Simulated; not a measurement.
# YIr2Si2, a composed functional: a self-consistent calculation at fixed positions

Program: an electronic-structure code (development build), plane waves with its own PAW datasets. The cell is strained, with displaced atoms. It was generated, and needn't be a real material.

## Input

Lengths are in Å, energies in eV and positions fractional. Keys for the starting density, mixing and convergence are left out.

```yaml
crystal:
  lattice:
    - [0.098248, 4.181354, 0.025953]
    - [4.221088, 0.098248, -0.032249]
    - [2.199103, 2.108064, -5.0595]
  atoms:
    - { symbol: "Y", position: [0.998717, 0.021388, 0.996428] }
    - { symbol: Ir, position: [0.743266, 0.240291, 0.516097] }
    - { symbol: Ir, position: [0.234229, 0.726937, 0.508651] }
    - { symbol: Si, position: [0.361241, 0.360286, 0.263299] }
    - { symbol: Si, position: [0.656764, 0.643797, 0.733966] }
kpoints:
  mp_grid: { grid: [3, 3, 2], shift: [0, 0, 0] }
magnetization:
  spin_polarized: false
scf:
  occupations: { method: fermi_dirac }
hamiltonian:
  pseudopotentials: { kind: paw }
  xc:
    exchange: hjs_pbesol
    correlation: pbesol
    exx: { coeff: 0.187, omega: 0.244 }
basis:
  ecutwfc: 420
```

## Result

The hybrid ran on the mesh above. Its free energy and density were then corrected to a 5×5×4 mesh, by adding the change that a PBEsol run showed between the two meshes.

- Free energy: -28716.3596 eV per cell, -5743.2719 eV per atom (its zero depends on the PAW datasets)
- Valence electrons: 53
- k-points at the start of the run: 10
- Spin: not polarised

Electrons near each atom are the smooth valence density's integral over a sphere (radii in Å: Y 1.40, Ir 1.40, Si 1.40). The spheres may overlap, only waves up to 11 Å⁻¹ are summed, and the values aren't ionic charges.

| Atom | Electrons |
|---|---|
| Y 1 | 8.75 |
| Ir 2 | 16.21 |
| Ir 3 | 16.22 |
| Si 4 | 3.73 |
| Si 5 | 4.02 |

Long-wave Fourier components of the smooth valence density, as its integral over the cell times exp(-iG·r), in electrons:

| h k l | d, Å | Re | Im |
|---|---|---|---|
| 0 0 1 | 5.056 | -20.2 | 2.36 |
| 0 1 1 | 3.914 | 5.62 | -0.72 |
| 1 0 0 | 3.879 | 5.19 | 0.24 |
| 0 1 0 | 3.870 | 3.28 | -0.99 |
| 1 0 1 | 3.844 | 2.64 | 0.35 |
| 1 1 1 | 3.040 | -12.7 | -2.67 |
| 1 -1 0 | 2.901 | -12.5 | 1.24 |
| 0 1 2 | 2.654 | 3.95 | -0.32 |
| 1 0 -1 | 2.640 | 5.46 | -0.17 |
| 0 1 -1 | 2.613 | 5.65 | -0.67 |
| 1 1 2 | 2.608 | 21.3 | -0.01 |
| 1 0 2 | 2.607 | 6.54 | 0.08 |
| 1 1 0 | 2.603 | 20.6 | 2.45 |
| 1 -1 -1 | 2.538 | 20.3 | 1.25 |

This state isn't known to be the ground state.
